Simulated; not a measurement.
# Cs2Y2Bi2Se6, r2SCAN: a self-consistent calculation at fixed positions

Program: an electronic-structure code (development build), plane waves with its own PAW datasets. The cell is a known structure type with other elements put in, at an estimated volume. It was generated, and needn't be a real material.

## Input

Lengths are in Å, energies in eV and positions fractional. Keys for the starting density, mixing and convergence are left out.

```yaml
crystal:
  lattice:
    - [4.322207, 0.0, 0.0]
    - [2.161104, -8.065516, 0.0]
    - [0.0, 0.0, -11.282137]
  atoms:
    - { symbol: Cs, position: [0.74239, 0.51522, 0.75] }
    - { symbol: Cs, position: [0.25761, 0.48478, 0.25] }
    - { symbol: "Y", position: [0.0, 0.0, 0.0] }
    - { symbol: "Y", position: [0.0, 0.0, 0.5] }
    - { symbol: Bi, position: [0.45766, 0.08468, 0.75] }
    - { symbol: Bi, position: [0.54234, 0.91532, 0.25] }
    - { symbol: Se, position: [0.37962, 0.24076, 0.95493] }
    - { symbol: Se, position: [0.62038, 0.75924, 0.45493] }
    - { symbol: Se, position: [0.62038, 0.75924, 0.04507] }
    - { symbol: Se, position: [0.37962, 0.24076, 0.54507] }
    - { symbol: Se, position: [0.05921, 0.88158, 0.75] }
    - { symbol: Se, position: [0.94079, 0.11842, 0.25] }
kpoints:
  mp_grid: { grid: [4, 3, 2], shift: [0.0, 0.0, 0.0] }
magnetization:
  spin_polarized: false
scf:
  occupations: { method: fermi_dirac }
  lower_state_search: "off"
hamiltonian:
  pseudopotentials: { kind: paw }
  xc: r2scan
basis:
  ecutwfc: 500
```

## Result

- Free energy: -76794.6686 eV per cell, -6399.5557 eV per atom (its zero depends on the PAW datasets)
- Energy extrapolated to zero smearing: -76794.5419 eV per cell
- Valence electrons: 166
- k-points at the start of the run: 14
- Spin: not polarised

Electrons near each atom are the smooth valence density's integral over a sphere (radii in Å: Cs 1.40, Y 1.40, Bi 1.40, Se 1.40). The spheres may overlap, only waves up to 11 Å⁻¹ are summed, and the values aren't ionic charges.

| Atom | Electrons |
|---|---|
| Cs 1 | 6.70 |
| Cs 2 | 6.70 |
| Y 3 | 8.73 |
| Y 4 | 8.73 |
| Bi 5 | 12.95 |
| Bi 6 | 12.95 |
| Se 7 | 15.12 |
| Se 8 | 15.12 |
| Se 9 | 15.12 |
| Se 10 | 15.12 |
| Se 11 | 15.15 |
| Se 12 | 15.15 |

Long-wave Fourier components of the smooth valence density, as its integral over the cell times exp(-iG·r), in electrons:

| h k l | d, Å | Re | Im |
|---|---|---|---|
| 0 1 0 | 8.066 | 53.1 | 0.00 |
| 0 1 1 | 6.561 | 8.14 | 0.00 |
| 0 1 -1 | 6.561 | -8.14 | 0.00 |
| 0 0 2 | 5.641 | -0.09 | 0.00 |
| 0 1 2 | 4.623 | -10.4 | 0.00 |
| 0 1 -2 | 4.623 | -10.4 | 0.00 |
| 1 0 0 | 4.175 | -20.2 | 0.00 |
| 1 1 0 | 4.175 | -20.2 | 0.00 |
| 0 2 0 | 4.033 | -16.2 | 0.00 |
| 1 0 1 | 3.916 | 15.0 | 0.00 |
| 1 0 -1 | 3.916 | -15.0 | 0.00 |
| 1 1 1 | 3.916 | -15.0 | 0.00 |
| 1 1 -1 | 3.916 | 15.0 | 0.00 |
| 0 2 1 | 3.797 | -4.61 | 0.00 |

This state isn't known to be the ground state.
